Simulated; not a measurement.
# B3Rh9Ho3, r2SCAN: a self-consistent calculation at fixed positions

Program: an electronic-structure code (development build), plane waves with its own PAW datasets. The cell is a slab in vacuum. It was generated, and needn't be a real material.

## Input

Lengths are in Å, energies in eV and positions fractional. Keys for the starting density, mixing and convergence are left out.

```yaml
crystal:
  lattice:
    - [4.397346, 0.0, 0.0]
    - [-0.236469, 4.114731, 0.0]
    - [0.0, 0.0, 27.16429261]
  atoms:
    - { symbol: B, position: [0.536073, 0.490766, 0.38416544] }
    - { symbol: B, position: [0.622555, 0.556161, 0.5331193] }
    - { symbol: B, position: [0.6769, 0.576482, 0.68546823] }
    - { symbol: Rh, position: [0.532137, 0.046363, 0.38356949] }
    - { symbol: Rh, position: [0.614757, 0.995446, 0.53225012] }
    - { symbol: Rh, position: [0.629718, 0.054401, 0.68708922] }
    - { symbol: Rh, position: [0.507983, 0.535015, 0.31788193] }
    - { symbol: Rh, position: [0.552914, 0.490784, 0.46010795] }
    - { symbol: Rh, position: [0.571309, 0.565791, 0.61341683] }
    - { symbol: Rh, position: [0.037105, 0.525055, 0.38617793] }
    - { symbol: Rh, position: [0.130395, 0.51785, 0.53547468] }
    - { symbol: Rh, position: [0.12938, 0.551644, 0.68115263] }
    - { symbol: Ho, position: [0.047769, 0.967816, 0.31291078] }
    - { symbol: Ho, position: [0.098276, 0.018381, 0.45958076] }
    - { symbol: Ho, position: [0.087283, 0.066857, 0.60908106] }
kpoints:
  mp_grid: { grid: [4, 5, 1], shift: [0.0, 0.0, 0.0] }
magnetization:
  spin_polarized: false
scf:
  occupations: { method: fermi_dirac }
hamiltonian:
  pseudopotentials: { kind: paw }
  xc: r2scan
efield:
  axis: 3
  dipole_correction: true
basis:
  ecutwfc: 500
```

## Result

- Free energy: -92194.8372 eV per cell, -6146.3225 eV per atom (its zero depends on the PAW datasets)
- Energy extrapolated to zero smearing: -92194.1383 eV per cell
- Valence electrons: 225
- k-points at the start of the run: 11
- Spin: not polarised

Electrons near each atom are the smooth valence density's integral over a sphere (radii in Å: B 1.15, Rh 1.40, Ho 1.40). The spheres may overlap, only waves up to 11 Å⁻¹ are summed, and the values aren't ionic charges.

| Atom | Electrons |
|---|---|
| B 1 | 3.99 |
| B 2 | 3.58 |
| B 3 | 3.26 |
| Rh 4 | 16.70 |
| Rh 5 | 16.64 |
| Rh 6 | 16.33 |
| Rh 7 | 16.62 |
| Rh 8 | 16.61 |
| Rh 9 | 16.50 |
| Rh 10 | 16.46 |
| Rh 11 | 16.42 |
| Rh 12 | 16.31 |
| Ho 13 | 18.99 |
| Ho 14 | 19.04 |
| Ho 15 | 19.01 |

Long-wave Fourier components of the smooth valence density, as its integral over the cell times exp(-iG·r), in electrons:

| h k l | d, Å | Re | Im |
|---|---|---|---|
| 0 0 1 | 27.164 | -159 | -2.73 |
| 0 0 2 | 13.582 | 26.5 | 2.97 |
| 0 0 3 | 9.055 | 50.2 | -1.01 |
| 0 0 4 | 6.791 | -29.4 | -0.66 |
| 0 0 5 | 5.433 | -23.1 | 0.09 |
| 0 0 6 | 4.527 | 31.4 | 2.29 |
| 1 0 0 | 4.390 | -0.49 | -9.84 |
| 1 0 1 | 4.334 | -4.34 | 6.88 |
| 1 0 -1 | 4.334 | 6.18 | 9.08 |
| 1 0 2 | 4.177 | 1.86 | -5.31 |
| 1 0 -2 | 4.177 | -4.97 | -2.02 |
| 0 1 0 | 4.115 | 2.58 | 3.61 |
| 0 1 1 | 4.068 | 2.05 | -3.14 |
| 0 1 -1 | 4.068 | -4.46 | 2.43 |

This state isn't known to be the ground state.
